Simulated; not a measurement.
# BeSeLa2O2F2, r2SCAN: a self-consistent calculation at fixed positions

Program: an electronic-structure code (development build), plane waves with its own PAW datasets. The cell is a stack of two films. It was generated, and needn't be a real material.

## Input

Lengths are in Å, energies in eV and positions fractional. Keys for the starting density, mixing and convergence are left out.

```yaml
crystal:
  lattice:
    - [5.435231, -0.082575, -0.021157]
    - [-0.058034, 3.724631, -0.062872]
    - [-0.027785, -0.117483, 7.539395]
  atoms:
    - { symbol: Be, position: [0.427227, 0.602755, 0.117486] }
    - { symbol: Se, position: [0.658476, 0.052165, 0.117626] }
    - { symbol: La, position: [0.968357, 0.421581, 0.787561] }
    - { symbol: La, position: [0.42012, 0.924581, 0.449085] }
    - { symbol: O, position: [0.682005, 0.441809, 0.447511] }
    - { symbol: O, position: [0.687492, 0.960595, 0.780779] }
    - { symbol: F, position: [0.18226, 0.447322, 0.457793] }
    - { symbol: F, position: [0.183861, 0.937841, 0.775556] }
kpoints:
  mp_grid: { grid: [4, 5, 3], shift: [0.0, 0.0, 0.0] }
magnetization:
  spin_polarized: false
scf:
  occupations: { method: gaussian, width: 0.2351 }
  lower_state_search: "off"
hamiltonian:
  pseudopotentials: { kind: paw }
  xc: r2scan
basis:
  ecutwfc: 500
```

## Result

- Free energy: -20863.7540 eV per cell, -2607.9692 eV per atom (its zero depends on the PAW datasets)
- Energy extrapolated to zero smearing: -20863.6898 eV per cell
- Valence electrons: 66
- k-points at the start of the run: 31
- Spin: not polarised

Electrons near each atom are the smooth valence density's integral over a sphere (radii in Å: Be 1.31, Se 1.40, La 1.40, O 0.95, F 0.96). The spheres may overlap, only waves up to 11 Å⁻¹ are summed, and the values aren't ionic charges.

| Atom | Electrons |
|---|---|
| Be 1 | 1.72 |
| Se 2 | 15.10 |
| La 3 | 8.30 |
| La 4 | 8.37 |
| O 5 | 5.59 |
| O 6 | 5.59 |
| F 7 | 6.79 |
| F 8 | 6.81 |

Long-wave Fourier components of the smooth valence density, as its integral over the cell times exp(-iG·r), in electrons:

| h k l | d, Å | Re | Im |
|---|---|---|---|
| 0 0 1 | 7.536 | -4.24 | 3.54 |
| 1 0 0 | 5.433 | -7.28 | 7.68 |
| 1 0 -1 | 4.425 | -5.21 | -1.99 |
| 1 0 1 | 4.390 | 6.31 | 25.8 |
| 0 0 2 | 3.768 | -0.55 | 2.93 |
| 0 1 0 | 3.722 | 11.2 | -3.80 |
| 0 1 -1 | 3.381 | 18.1 | -1.36 |
| 0 1 1 | 3.295 | 10.4 | -0.54 |
| 1 -1 0 | 3.116 | -17.8 | 8.38 |
| 1 0 -2 | 3.108 | -17.4 | -8.10 |
| 1 0 2 | 3.084 | 2.47 | 4.42 |
| 1 1 0 | 3.027 | -7.07 | 5.08 |
| 1 -1 1 | 2.903 | 1.45 | 7.22 |
| 1 -1 -1 | 2.857 | -7.75 | 1.61 |

This state isn't known to be the ground state.
